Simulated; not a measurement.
# Sb4C3, r2SCAN: a self-consistent calculation at fixed positions

Program: an electronic-structure code (development build), plane waves with its own PAW datasets. The cell is a known structure type with other elements put in, then strained and with its atoms displaced. It was generated, and needn't be a real material.

## Input

Lengths are in Å, energies in eV and positions fractional. Keys for the starting density, mixing and convergence are left out.

```yaml
crystal:
  lattice:
    - [4.03089, 0.027537, 0.055365]
    - [-1.991597, 3.526144, -0.008944]
    - [-1.869015, 1.220322, 10.032976]
  atoms:
    - { symbol: Sb, position: [0.137442, 0.852257, 0.3898] }
    - { symbol: Sb, position: [0.86645, 0.121061, 0.613458] }
    - { symbol: C, position: [0.199405, 0.741222, 0.655986] }
    - { symbol: C, position: [0.812411, 0.231483, 0.346319] }
    - { symbol: Sb, position: [0.292614, 0.710439, 0.878474] }
    - { symbol: Sb, position: [0.695625, 0.29349, 0.119225] }
    - { symbol: C, position: [0.99547, 0.007339, 0.999741] }
kpoints:
  mp_grid: { grid: [5, 5, 2], shift: [0.0, 0.5, 0.5] }
magnetization:
  spin_polarized: false
scf:
  occupations: { method: fermi_dirac }
  lower_state_search: "off"
hamiltonian:
  pseudopotentials: { kind: paw }
  xc: r2scan
basis:
  ecutwfc: 500
```

## Result

- Free energy: -26739.1764 eV per cell, -3819.8823 eV per atom (its zero depends on the PAW datasets)
- Energy extrapolated to zero smearing: -26739.1179 eV per cell
- Valence electrons: 72
- k-points at the start of the run: 25
- Spin: not polarised

Electrons near each atom are the smooth valence density's integral over a sphere (radii in Å: Sb 1.40, C 1.06). The spheres may overlap, only waves up to 11 Å⁻¹ are summed, and the values aren't ionic charges.

| Atom | Electrons |
|---|---|
| Sb 1 | 13.02 |
| Sb 2 | 13.02 |
| C 3 | 3.56 |
| C 4 | 3.53 |
| Sb 5 | 12.97 |
| Sb 6 | 12.95 |
| C 7 | 3.28 |

Long-wave Fourier components of the smooth valence density, as its integral over the cell times exp(-iG·r), in electrons:

| h k l | d, Å | Re | Im |
|---|---|---|---|
| 0 0 1 | 10.051 | -1.46 | 0.40 |
| 0 0 2 | 5.026 | 6.24 | -0.01 |
| 0 1 0 | 3.511 | 10.9 | 1.06 |
| 1 0 0 | 3.510 | 11.7 | -0.38 |
| 0 1 1 | 3.454 | -19.0 | -0.42 |
| 1 -1 -1 | 3.452 | 13.4 | -1.38 |
| 1 0 -1 | 3.408 | -19.8 | -0.28 |
| 1 -1 0 | 3.407 | -21.1 | 0.23 |
| 0 0 3 | 3.350 | 5.16 | -0.66 |
| 1 0 1 | 3.227 | -4.94 | 0.73 |
| 0 1 -1 | 3.191 | -2.96 | -1.64 |
| 1 -1 -2 | 3.139 | -3.52 | 1.50 |
| 0 1 2 | 3.067 | -22.0 | -0.52 |
| 1 -1 1 | 3.040 | -20.9 | -0.31 |

This state isn't known to be the ground state.
